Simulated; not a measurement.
# TbRu3B2, PBE: a self-consistent calculation at fixed positions

Program: an electronic-structure code (development build), plane waves with its own PAW datasets. The cell is disordered. It was generated, and needn't be a real material.

## Input

Lengths are in Å, energies in eV and positions fractional. Keys for the starting density, mixing and convergence are left out.

```yaml
crystal:
  lattice:
    - [4.020545, 1.003345, 0.358689]
    - [-0.114825, 4.799048, -0.581796]
    - [0.410744, -0.16993, 4.497503]
  atoms:
    - { symbol: Tb, position: [0.190282, 0.808015, 0.202861] }
    - { symbol: Ru, position: [0.003841, 0.172193, 0.800142] }
    - { symbol: Ru, position: [0.604686, 0.880711, 0.641358] }
    - { symbol: Ru, position: [0.468398, 0.408688, 0.650738] }
    - { symbol: B, position: [0.596539, 0.098844, 0.11388] }
    - { symbol: B, position: [0.922105, 0.420208, 0.344381] }
kpoints:
  mp_grid: { grid: [5, 4, 4], shift: [0.0, 0.0, 0.0] }
magnetization:
  spin_polarized: false
scf:
  occupations: { method: fermi_dirac }
  lower_state_search: "off"
hamiltonian:
  pseudopotentials: { kind: paw }
  xc: pbe
basis:
  ecutwfc: 420
```

## Result

- Free energy: -27883.4921 eV per cell, -4647.2487 eV per atom (its zero depends on the PAW datasets)
- Energy extrapolated to zero smearing: -27883.1115 eV per cell
- Valence electrons: 73
- k-points at the start of the run: 42
- Spin: not polarised

Electrons near each atom are the smooth valence density's integral over a sphere (radii in Å: Tb 1.40, Ru 1.40, B 1.15). The spheres may overlap, only waves up to 11 Å⁻¹ are summed, and the values aren't ionic charges.

| Atom | Electrons |
|---|---|
| Tb 1 | 17.21 |
| Ru 2 | 15.49 |
| Ru 3 | 15.53 |
| Ru 4 | 15.45 |
| B 5 | 2.68 |
| B 6 | 2.58 |

Long-wave Fourier components of the smooth valence density, as its integral over the cell times exp(-iG·r), in electrons:

| h k l | d, Å | Re | Im |
|---|---|---|---|
| 0 1 0 | 4.636 | 9.88 | 2.33 |
| 0 0 1 | 4.368 | -6.55 | 14.5 |
| 1 0 0 | 3.984 | -3.88 | -6.40 |
| 0 1 -1 | 3.554 | -13.5 | -0.51 |
| 1 1 0 | 3.457 | 13.3 | -2.85 |
| 1 0 1 | 3.298 | 1.08 | -15.5 |
| 0 1 1 | 2.902 | 20.4 | -1.23 |
| 1 1 1 | 2.748 | 9.44 | -11.6 |
| 1 -1 0 | 2.718 | 0.81 | 5.74 |
| 1 0 -1 | 2.683 | 23.0 | 2.81 |
| 1 1 -1 | 2.674 | 3.01 | 3.13 |
| 1 -1 1 | 2.631 | -22.5 | 15.0 |
| 0 2 0 | 2.318 | -6.59 | 13.8 |
| 1 2 0 | 2.251 | -6.80 | -7.92 |

This state isn't known to be the ground state.
